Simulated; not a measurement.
# Hg2In4S8, PBE: a self-consistent calculation at fixed positions

Program: an electronic-structure code (development build), plane waves with its own PAW datasets. The cell is disordered. It was generated, and needn't be a real material.

## Input

Lengths are in Å, energies in eV and positions fractional. Keys for the starting density, mixing and convergence are left out.

```yaml
crystal:
  lattice:
    - [7.866157, 0.357611, -0.292693]
    - [0.766715, 6.673998, -0.812355]
    - [-2.501034, 0.395521, 6.271304]
  atoms:
    - { symbol: Hg, position: [0.457683, 0.936739, 0.91] }
    - { symbol: Hg, position: [0.821864, 0.174379, 0.102104] }
    - { symbol: In, position: [0.304907, 0.921995, 0.352088] }
    - { symbol: In, position: [0.903441, 0.73984, 0.270476] }
    - { symbol: In, position: [0.527758, 0.556559, 0.17598] }
    - { symbol: In, position: [0.001266, 0.022052, 0.763081] }
    - { symbol: S, position: [0.117722, 0.646402, 0.99603] }
    - { symbol: S, position: [0.525486, 0.230066, 0.680823] }
    - { symbol: S, position: [0.642595, 0.076661, 0.370038] }
    - { symbol: S, position: [0.773133, 0.407288, 0.605981] }
    - { symbol: S, position: [0.153712, 0.268996, 0.556502] }
    - { symbol: S, position: [0.684991, 0.800458, 0.669221] }
    - { symbol: S, position: [0.268184, 0.629975, 0.622496] }
    - { symbol: S, position: [0.271928, 0.25844, 0.088904] }
kpoints:
  mp_grid: { grid: [3, 3, 3], shift: [0.0, 0.5, 0.5] }
magnetization:
  spin_polarized: false
scf:
  occupations: { method: fermi_dirac }
  lower_state_search: "off"
hamiltonian:
  pseudopotentials: { kind: paw }
  xc: pbe
basis:
  ecutwfc: 420
```

## Result

- Free energy: -57230.0846 eV per cell, -4087.8632 eV per atom (its zero depends on the PAW datasets)
- Energy extrapolated to zero smearing: -57229.9370 eV per cell
- Valence electrons: 140
- k-points at the start of the run: 14
- Spin: not polarised

Electrons near each atom are the smooth valence density's integral over a sphere (radii in Å: Hg 1.40, In 1.40, S 1.32). The spheres may overlap, only waves up to 11 Å⁻¹ are summed, and the values aren't ionic charges.

| Atom | Electrons |
|---|---|
| Hg 1 | 18.49 |
| Hg 2 | 18.49 |
| In 3 | 11.25 |
| In 4 | 11.26 |
| In 5 | 11.27 |
| In 6 | 11.24 |
| S 7 | 5.03 |
| S 8 | 5.01 |
| S 9 | 5.07 |
| S 10 | 4.99 |
| S 11 | 4.98 |
| S 12 | 5.03 |
| S 13 | 5.02 |
| S 14 | 5.04 |

Long-wave Fourier components of the smooth valence density, as the integral over the cell of the density times exp(-iG·r), in electrons:

| h k l | d, Å | Re | Im |
|---|---|---|---|
| 1 0 0 | 7.152 | -8.00 | 5.85 |
| 0 1 0 | 6.673 | 29.6 | 2.30 |
| 0 0 1 | 6.192 | 16.1 | -8.95 |
| 1 0 -1 | 5.986 | -14.8 | 7.32 |
| 1 1 0 | 5.248 | 10.2 | -8.49 |
| 1 1 -1 | 4.821 | 2.33 | 5.97 |
| 0 1 -1 | 4.617 | 5.78 | -14.3 |
| 1 -1 0 | 4.578 | -12.4 | 5.19 |
| 0 1 1 | 4.465 | 12.3 | 5.35 |
| 1 -1 -1 | 4.163 | -4.24 | 14.4 |
| 1 0 1 | 3.973 | 2.76 | 4.60 |
| 2 0 -1 | 3.811 | 1.21 | -1.72 |
| 2 0 0 | 3.576 | 6.09 | 18.2 |
| 2 1 -1 | 3.574 | 1.22 | -3.78 |

This state isn't known to be the ground state.
